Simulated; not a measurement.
# P2Te2Pr2, r2SCAN: a self-consistent calculation at fixed positions

Program: an electronic-structure code (development build), plane waves with its own PAW datasets. The cell is a known structure type with other elements put in, then strained and with its atoms displaced. It was generated, and needn't be a real material.

## Input

Lengths are in Å, energies in eV and positions fractional. Keys for the starting density, mixing and convergence are left out.

```yaml
crystal:
  lattice:
    - [-0.002746, 4.138634, 0.024789]
    - [4.236382, -0.002746, 0.006296]
    - [2.103745, 2.016473, -8.8483]
  atoms:
    - { symbol: P, position: [0.501383, 0.002801, 0.9994] }
    - { symbol: P, position: [0.015727, 0.508765, 0.989412] }
    - { symbol: Te, position: [0.308285, 0.293875, 0.38343] }
    - { symbol: Te, position: [0.646318, 0.701453, 0.617372] }
    - { symbol: Pr, position: [0.130041, 0.110296, 0.738736] }
    - { symbol: Pr, position: [0.853911, 0.929901, 0.234284] }
kpoints:
  mp_grid: { grid: [5, 5, 2], shift: [0.0, 0.5, 0.0] }
magnetization:
  spin_polarized: false
scf:
  occupations: { method: fermi_dirac }
  lower_state_search: standard
hamiltonian:
  pseudopotentials: { kind: paw }
  xc: r2scan
basis:
  ecutwfc: 500
```

## Result

- Free energy: -29409.9610 eV per cell, -4901.6602 eV per atom (its zero depends on the PAW datasets)
- Energy extrapolated to zero smearing: -29409.6672 eV per cell
- Valence electrons: 68
- k-points at the start of the run: 26
- Spin: not polarised

Electrons near each atom are the smooth valence density's integral over a sphere (radii in Å: P 1.39, Te 1.40, Pr 1.40). The spheres may overlap, only waves up to 11 Å⁻¹ are summed, and the values aren't ionic charges.

| Atom | Electrons |
|---|---|
| P 1 | 4.25 |
| P 2 | 4.22 |
| Te 3 | 14.24 |
| Te 4 | 14.25 |
| Pr 5 | 10.39 |
| Pr 6 | 10.39 |

Long-wave Fourier components of the smooth valence density, as its integral over the cell times exp(-iG·r), in electrons:

| h k l | d, Å | Re | Im |
|---|---|---|---|
| 0 0 1 | 8.863 | -12.9 | 0.40 |
| 0 0 2 | 4.432 | -7.93 | -2.44 |
| 0 1 0 | 4.123 | 6.53 | -1.70 |
| 0 1 1 | 4.118 | -1.53 | -0.56 |
| 1 0 0 | 4.041 | -1.26 | -1.37 |
| 1 0 1 | 4.020 | 6.68 | 0.83 |
| 0 1 -1 | 3.448 | 11.4 | 2.00 |
| 0 1 2 | 3.438 | 8.54 | -0.50 |
| 1 0 -1 | 3.409 | 9.72 | 2.89 |
| 1 0 2 | 3.371 | 9.04 | 0.69 |
| 1 -1 0 | 2.962 | 24.8 | 4.21 |
| 1 1 1 | 2.958 | 25.7 | 3.15 |
| 0 0 3 | 2.954 | 13.7 | 0.09 |
| 1 1 0 | 2.815 | -13.9 | -1.78 |

This state isn't known to be the ground state.
